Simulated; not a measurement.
# BiCm, r2SCAN: a self-consistent calculation at fixed positions

Program: an electronic-structure code (development build), plane waves with its own PAW datasets. The cell is strained, with displaced atoms. It was generated, and needn't be a real material.

## Input

Lengths are in Å, energies in eV and positions fractional. Keys for the starting density, mixing and convergence are left out.

```yaml
crystal:
  lattice:
    - [0.0437, 3.177171, 3.14575]
    - [3.229336, 0.031895, 3.157555]
    - [3.236299, 3.195939, 0.024933]
  atoms:
    - { symbol: Bi, position: [0.088497, 0.035855, 0.959043] }
    - { symbol: Cm, position: [0.518367, 0.497351, 0.525437] }
kpoints:
  mp_grid: { grid: [5, 5, 5], shift: [0.0, 0.0, 0.0] }
magnetization:
  spin_polarized: false
scf:
  occupations: { method: tetrahedron }
hamiltonian:
  pseudopotentials: { kind: paw }
  xc: r2scan
basis:
  ecutwfc: 500
```

## Result

- Free energy: -28606.2645 eV per cell, -14303.1322 eV per atom (its zero depends on the PAW datasets)
- Valence electrons: 33
- k-points at the start of the run: 63
- Spin: not polarised

Electrons near each atom are the smooth valence density's integral over a sphere (radii in Å: Bi 1.40, Cm 1.40). The spheres may overlap, only waves up to 11 Å⁻¹ are summed, and the values aren't ionic charges.

| Atom | Electrons |
|---|---|
| Bi 1 | 13.13 |
| Cm 2 | 15.47 |

Long-wave Fourier components of the smooth valence density, as its integral over the cell times exp(-iG·r), in electrons:

| h k l | d, Å | Re | Im |
|---|---|---|---|
| 1 1 1 | 3.703 | -2.79 | -1.91 |
| 0 0 1 | 3.664 | -2.00 | 4.29 |
| 0 1 0 | 3.654 | -2.07 | -2.36 |
| 1 0 0 | 3.636 | -3.20 | -3.77 |
| 0 1 1 | 3.211 | 18.7 | -1.20 |
| 1 0 1 | 3.170 | 17.8 | -5.24 |
| 1 1 0 | 3.139 | 15.9 | -6.85 |
| 1 1 2 | 2.274 | 11.5 | -4.21 |
| 1 2 1 | 2.257 | 10.5 | -5.24 |
| 1 -1 0 | 2.238 | 11.6 | -2.60 |
| 2 1 1 | 2.235 | 8.70 | -7.05 |
| 1 0 -1 | 2.232 | 10.3 | -3.51 |
| 0 1 -1 | 2.226 | 11.2 | -1.25 |
| 1 2 2 | 1.945 | -1.32 | 0.13 |

This state isn't known to be the ground state.
